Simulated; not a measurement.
# Mg11F24, r2SCAN: a self-consistent calculation at fixed positions

Program: an electronic-structure code (development build), plane waves with its own PAW datasets. The cell is a crystal's, with a point defect. It was generated, and needn't be a real material.

## Input

Lengths are in Å, energies in eV and positions fractional. Keys for the starting density, mixing and convergence are left out.

```yaml
crystal:
  lattice:
    - [4.6059968, 4.6059968, 0.0]
    - [-4.6059968, 4.6059968, 0.0]
    - [0.0, 0.0, 9.11987366]
  atoms:
    - { symbol: Mg, position: [0.0, 0.0, 0.333333333] }
    - { symbol: Mg, position: [0.0, 0.0, 0.666666667] }
    - { symbol: Mg, position: [0.5, 0.5, 0.0] }
    - { symbol: Mg, position: [0.5, 0.5, 0.333333333] }
    - { symbol: Mg, position: [0.5, 0.5, 0.666666667] }
    - { symbol: Mg, position: [0.5, 0.0, 0.166666667] }
    - { symbol: Mg, position: [0.5, 0.0, 0.5] }
    - { symbol: Mg, position: [0.5, 0.0, 0.833333333] }
    - { symbol: Mg, position: [0.0, 0.5, 0.166666667] }
    - { symbol: Mg, position: [0.0, 0.5, 0.5] }
    - { symbol: Mg, position: [0.0, 0.5, 0.833333333] }
    - { symbol: F, position: [0.300778022, 0.0, 0.0], spin: 0.3333 }
    - { symbol: F, position: [0.304, 0.0, 0.333333333] }
    - { symbol: F, position: [0.304, 0.0, 0.666666667] }
    - { symbol: F, position: [0.804, 0.5, 0.0] }
    - { symbol: F, position: [0.804, 0.5, 0.333333333] }
    - { symbol: F, position: [0.804, 0.5, 0.666666667] }
    - { symbol: F, position: [0.699221978, 0.0, 0.0], spin: 0.3333 }
    - { symbol: F, position: [0.696, 0.0, 0.333333333] }
    - { symbol: F, position: [0.696, 0.0, 0.666666667] }
    - { symbol: F, position: [0.196, 0.5, 0.0] }
    - { symbol: F, position: [0.196, 0.5, 0.333333333] }
    - { symbol: F, position: [0.196, 0.5, 0.666666667] }
    - { symbol: F, position: [0.5, 0.696, 0.166666667] }
    - { symbol: F, position: [0.5, 0.696, 0.5] }
    - { symbol: F, position: [0.5, 0.696, 0.833333333] }
    - { symbol: F, position: [0.0, 0.193927711, 0.164904516], spin: 0.3333 }
    - { symbol: F, position: [0.0, 0.196, 0.5] }
    - { symbol: F, position: [0.0, 0.193927711, 0.835095484], spin: 0.3333 }
    - { symbol: F, position: [0.5, 0.304, 0.166666667] }
    - { symbol: F, position: [0.5, 0.304, 0.5] }
    - { symbol: F, position: [0.5, 0.304, 0.833333333] }
    - { symbol: F, position: [0.0, 0.806072289, 0.164904516], spin: 0.3333 }
    - { symbol: F, position: [0.0, 0.804, 0.5] }
    - { symbol: F, position: [0.0, 0.806072289, 0.835095484], spin: 0.3333 }
kpoints:
  mp_grid: { grid: [3, 3, 2], shift: [0.0, 0.0, 0.0] }
magnetization:
  spin_polarized: true
scf:
  occupations: { method: fermi_dirac, width: 0.0582 }
hamiltonian:
  pseudopotentials: { kind: paw }
  xc: r2scan
basis:
  ecutwfc: 500
```

## Result

- Free energy: -40678.5635 eV per cell, -1162.2447 eV per atom (its zero depends on the PAW datasets)
- Energy extrapolated to zero smearing: -40678.5099 eV per cell
- Valence electrons: 278
- k-points at the start of the run: 8
- Spin: collinear

Electrons near each atom are the smooth valence density's integral over a sphere (radii in Å: Mg 1.40, F 0.96). The spheres may overlap, only waves up to 11 Å⁻¹ are summed, and the values aren't ionic charges. The spin moments are the program's own, from other spheres that don't overlap.

| Atom | Electrons | Spin moment, μB |
|---|---|---|
| Mg 1 | 9.89 | 0.00 |
| Mg 2 | 9.89 | 0.00 |
| Mg 3 | 9.92 | 0.00 |
| Mg 4 | 9.91 | 0.00 |
| Mg 5 | 9.91 | 0.00 |
| Mg 6 | 9.87 | 0.00 |
| Mg 7 | 9.92 | 0.00 |
| Mg 8 | 9.87 | 0.00 |
| Mg 9 | 9.88 | 0.00 |
| Mg 10 | 9.92 | 0.00 |
| Mg 11 | 9.88 | 0.00 |
| F 12 | 6.62 | 0.32 |
| F 13 | 6.80 | 0.01 |
| F 14 | 6.80 | 0.01 |
| F 15 | 6.80 | 0.03 |
| F 16 | 6.81 | 0.01 |
| F 17 | 6.81 | 0.01 |
| F 18 | 6.62 | 0.32 |
| F 19 | 6.80 | 0.01 |
| F 20 | 6.80 | 0.01 |
| F 21 | 6.80 | 0.03 |
| F 22 | 6.81 | 0.01 |
| F 23 | 6.81 | 0.01 |
| F 24 | 6.81 | 0.01 |
| F 25 | 6.81 | 0.00 |
| F 26 | 6.81 | 0.01 |
| F 27 | 6.64 | 0.28 |
| F 28 | 6.81 | 0.00 |
| F 29 | 6.64 | 0.28 |
| F 30 | 6.81 | 0.01 |
| F 31 | 6.81 | 0.00 |
| F 32 | 6.81 | 0.01 |
| F 33 | 6.64 | 0.28 |
| F 34 | 6.81 | 0.00 |
| F 35 | 6.64 | 0.28 |

Long-wave Fourier components of the smooth valence density, as its integral over the cell times exp(-iG·r), in electrons:

| h k l | d, Å | Re | Im |
|---|---|---|---|
| 0 0 1 | 9.120 | -9.10 | 0.00 |
| 0 1 0 | 6.514 | -8.62 | 0.00 |
| 1 0 0 | 6.514 | -8.62 | 0.00 |
| 0 1 1 | 5.301 | -8.33 | 0.00 |
| 0 1 -1 | 5.301 | -8.33 | 0.00 |
| 1 0 1 | 5.301 | -7.97 | 0.00 |
| 1 0 -1 | 5.301 | -7.97 | 0.00 |
| 1 1 0 | 4.606 | -7.60 | 0.00 |
| 1 -1 0 | 4.606 | -7.60 | 0.00 |
| 0 0 2 | 4.560 | -7.59 | 0.00 |
| 1 1 1 | 4.111 | -7.40 | 0.00 |
| 1 1 -1 | 4.111 | -7.40 | 0.00 |
| 1 -1 1 | 4.111 | -7.40 | 0.00 |
| 1 -1 -1 | 4.111 | -7.40 | 0.00 |

This state isn't known to be the ground state.
